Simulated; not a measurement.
# Bi3Pt2, PBE with spin-orbit coupling: a self-consistent calculation at fixed positions

Program: an electronic-structure code (development build), plane waves with its own PAW datasets. The cell is a crystal's, with a point defect. It was generated, and needn't be a real material.

## Input

Lengths are in Å, energies in eV and positions fractional. Keys for the starting density, mixing and convergence are left out.

```yaml
crystal:
  lattice:
    - [-0.002332, 4.331125, -0.063647]
    - [6.505049, -2.169057, -0.017372]
    - [1.302483, 0.082124, -5.722824]
  atoms:
    - { symbol: Bi, position: [0.137671, 0.319899, 0.630314] }
    - { symbol: Bi, position: [0.600972, 0.144827, 0.202307] }
    - { symbol: Bi, position: [0.315841, 0.802981, 0.79362] }
    - { symbol: Pt, position: [0.221183, 0.476522, 0.123987] }
    - { symbol: Pt, position: [0.819908, 0.556374, 0.832274] }
kpoints:
  mp_grid: { grid: [5, 3, 3], shift: [0.5, 0.5, 0.0] }
magnetization:
  noncollinear: true
  spin_orbit: true
scf:
  occupations: { method: fermi_dirac, width: 0.052 }
hamiltonian:
  pseudopotentials: { kind: paw_fr }
  xc: pbe
basis:
  ecutwfc: 420
```

## Result

- Free energy: -62427.7605 eV per cell, -12485.5521 eV per atom (its zero depends on the PAW datasets)
- Energy extrapolated to zero smearing: -62427.7456 eV per cell
- Valence electrons: 81
- k-points at the start of the run: 23
- Spin: spinor wavefunctions, with every site's spin moment under 0.01 μB

Electrons near each atom are the smooth valence density's integral over a sphere (radii in Å: Bi 1.40, Pt 1.40). The spheres may overlap, only waves up to 11 Å⁻¹ are summed, and the values aren't ionic charges.

| Atom | Electrons |
|---|---|
| Bi 1 | 12.77 |
| Bi 2 | 12.76 |
| Bi 3 | 13.24 |
| Pt 4 | 16.98 |
| Pt 5 | 17.25 |

Long-wave Fourier components of the smooth valence density, as its integral over the cell times exp(-iG·r), in electrons:

| h k l | d, Å | Re | Im |
|---|---|---|---|
| 0 1 0 | 6.331 | -24.3 | -6.28 |
| 0 0 1 | 5.711 | 17.2 | 11.6 |
| 0 1 1 | 4.827 | -28.0 | -0.08 |
| 1 -1 0 | 4.106 | -17.6 | 7.44 |
| 1 0 0 | 4.087 | 2.51 | -12.1 |
| 0 1 -1 | 3.826 | 5.39 | 14.3 |
| 1 0 1 | 3.496 | -2.90 | 11.7 |
| 1 -1 -1 | 3.410 | -18.3 | -5.08 |
| 1 -1 1 | 3.263 | 1.70 | -1.63 |
| 1 0 -1 | 3.175 | -2.61 | -9.14 |
| 0 2 0 | 3.165 | 5.53 | -0.71 |
| 0 2 1 | 3.085 | 4.57 | -14.6 |
| 1 -2 0 | 3.034 | -17.2 | -0.01 |
| 1 1 0 | 3.011 | -13.5 | 3.17 |

This state isn't known to be the ground state.
